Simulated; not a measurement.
# Sc4Se4, PBE0: a self-consistent calculation at fixed positions

Program: an electronic-structure code (development build), plane waves with its own PAW datasets. The cell is a known structure type with other elements put in, then strained and with its atoms displaced. It was generated, and needn't be a real material.

## Input

Lengths are in Å, energies in eV and positions fractional. Keys for the starting density, mixing and convergence are left out.

```yaml
crystal:
  lattice:
    - [4.321391, 0.052483, -0.008534]
    - [0.045773, 3.764916, -0.016299]
    - [-0.021023, -0.046039, 10.687841]
  atoms:
    - { symbol: Sc, position: [0.119263, 0.265276, 0.88469] }
    - { symbol: Sc, position: [0.423596, 0.234881, 0.384806] }
    - { symbol: Sc, position: [0.594282, 0.764351, 0.615465] }
    - { symbol: Sc, position: [0.918139, 0.718143, 0.108322] }
    - { symbol: Se, position: [0.525965, 0.22876, 0.147563] }
    - { symbol: Se, position: [0.984028, 0.287526, 0.65127] }
    - { symbol: Se, position: [0.01281, 0.738732, 0.349976] }
    - { symbol: Se, position: [0.493104, 0.745289, 0.857521] }
kpoints:
  mp_grid: { grid: [3, 4, 1], shift: [0, 0, 0] }
magnetization:
  spin_polarized: false
scf:
  occupations: { method: cold, width: 0.0148 }
hamiltonian:
  pseudopotentials: { kind: paw }
  xc: pbe0
basis:
  ecutwfc: 420
```

## Result

The hybrid ran on the mesh above. Its free energy and density were then corrected to a 4×5×2 mesh, by adding the change that a PBE run showed between the two meshes.

- Free energy: -30435.9831 eV per cell, -3804.4979 eV per atom (its zero depends on the PAW datasets)
- Valence electrons: 108
- k-points at the start of the run: 7
- Spin: not polarised

Electrons near each atom are the smooth valence density's integral over a sphere (radii in Å: Sc 1.40, Se 1.40). The spheres may overlap, only waves up to 11 Å⁻¹ are summed, and the values aren't ionic charges.

| Atom | Electrons |
|---|---|
| Sc 1 | 9.65 |
| Sc 2 | 9.53 |
| Sc 3 | 9.57 |
| Sc 4 | 9.57 |
| Se 5 | 15.24 |
| Se 6 | 15.26 |
| Se 7 | 15.20 |
| Se 8 | 15.27 |

Long-wave Fourier components of the smooth valence density, as the integral over the cell of the density times exp(-iG·r), in electrons:

| h k l | d, Å | Re | Im |
|---|---|---|---|
| 0 0 1 | 10.688 | 1.17 | 0.12 |
| 0 0 2 | 5.344 | -10.8 | 0.41 |
| 1 0 0 | 4.320 | -0.83 | 1.08 |
| 1 0 -1 | 4.011 | -11.9 | -0.76 |
| 1 0 1 | 4.000 | -10.1 | -0.81 |
| 0 1 0 | 3.764 | -3.34 | 0.28 |
| 0 0 3 | 3.562 | 1.70 | 0.30 |
| 0 1 -1 | 3.560 | 0.27 | 2.97 |
| 0 1 1 | 3.541 | 0.30 | -2.56 |
| 1 0 -2 | 3.366 | -20.7 | 1.18 |
| 1 0 2 | 3.353 | 18.3 | -1.81 |
| 0 1 -2 | 3.090 | 17.8 | 0.60 |
| 0 1 2 | 3.065 | -16.6 | 1.87 |
| 1 1 0 | 2.873 | -15.9 | 1.02 |

This state isn't known to be the ground state.
